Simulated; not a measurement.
# Fe2C2O6, PBE: a self-consistent calculation at fixed positions

Program: an electronic-structure code (development build), plane waves with its own PAW datasets. The cell matches entry 9016599 of the Crystallography Open Database, at 0.981 times its volume per atom.

## Input

Lengths are in Å, energies in eV and positions fractional. Keys for the starting density, mixing and convergence are left out.

```yaml
crystal:
  lattice:
    - [4.54586, 0.0, 0.0]
    - [-2.27293, 3.936834, 0.0]
    - [-2.27293, 1.312278, 4.732991]
  atoms:
    - { symbol: Fe, position: [0.0, 0.0, 0.0] }
    - { symbol: Fe, position: [0.5, 0.5, 0.5] }
    - { symbol: C, position: [0.25, 0.75, 0.75] }
    - { symbol: C, position: [0.75, 0.25, 0.25] }
    - { symbol: O, position: [0.5277, 0.75, 0.75] }
    - { symbol: O, position: [0.25, 0.0277, 0.75] }
    - { symbol: O, position: [0.9723, 0.4723, 0.75] }
    - { symbol: O, position: [0.4723, 0.25, 0.25] }
    - { symbol: O, position: [0.75, 0.9723, 0.25] }
    - { symbol: O, position: [0.0277, 0.5277, 0.25] }
kpoints:
  mp_grid: { grid: [5, 5, 4], shift: [0.0, 0.0, 0.0] }
magnetization:
  spin_polarized: false
scf:
  occupations: { method: gaussian, width: 0.0264 }
  lower_state_search: "off"
hamiltonian:
  pseudopotentials: { kind: paw }
  xc: pbe
basis:
  ecutwfc: 420
```

## Result

- Free energy: -12862.5777 eV per cell, -1286.2578 eV per atom (its zero depends on the PAW datasets)
- Energy extrapolated to zero smearing: -12862.5777 eV per cell
- Valence electrons: 76
- k-points at the start of the run: 33
- Spin: not polarised

Electrons near each atom are the smooth valence density's integral over a sphere (radii in Å: Fe 1.40, C 1.06, O 0.95). The spheres may overlap, only waves up to 11 Å⁻¹ are summed, and the values aren't ionic charges.

| Atom | Electrons |
|---|---|
| Fe 1 | 16.02 |
| Fe 2 | 16.02 |
| C 3 | 6.27 |
| C 4 | 6.27 |
| O 5 | 6.03 |
| O 6 | 6.03 |
| O 7 | 6.03 |
| O 8 | 6.03 |
| O 9 | 6.03 |
| O 10 | 6.03 |

Long-wave Fourier components of the smooth valence density, as its integral over the cell times exp(-iG·r), in electrons:

| h k l | d, Å | Re | Im |
|---|---|---|---|
| 1 0 -1 | 3.443 | 13.6 | 0.00 |
| 1 -1 0 | 3.443 | 13.6 | 0.00 |
| 0 1 1 | 3.443 | 13.6 | 0.00 |
| 1 0 1 | 2.636 | 29.8 | 0.00 |
| 1 -1 -2 | 2.636 | 29.8 | 0.00 |
| 0 1 -1 | 2.636 | 29.8 | 0.00 |
| 0 0 2 | 2.366 | -5.49 | 0.00 |
| 2 -1 -1 | 2.273 | 12.6 | 0.00 |
| 1 1 0 | 2.273 | 12.6 | 0.00 |
| 1 -2 -1 | 2.273 | 12.6 | 0.00 |
| 2 -1 0 | 2.049 | -14.4 | 0.00 |
| 2 -1 -2 | 2.049 | 14.4 | 0.00 |
| 1 1 1 | 2.049 | 14.4 | 0.00 |
| 1 1 -1 | 2.049 | -14.4 | 0.00 |

This state isn't known to be the ground state.
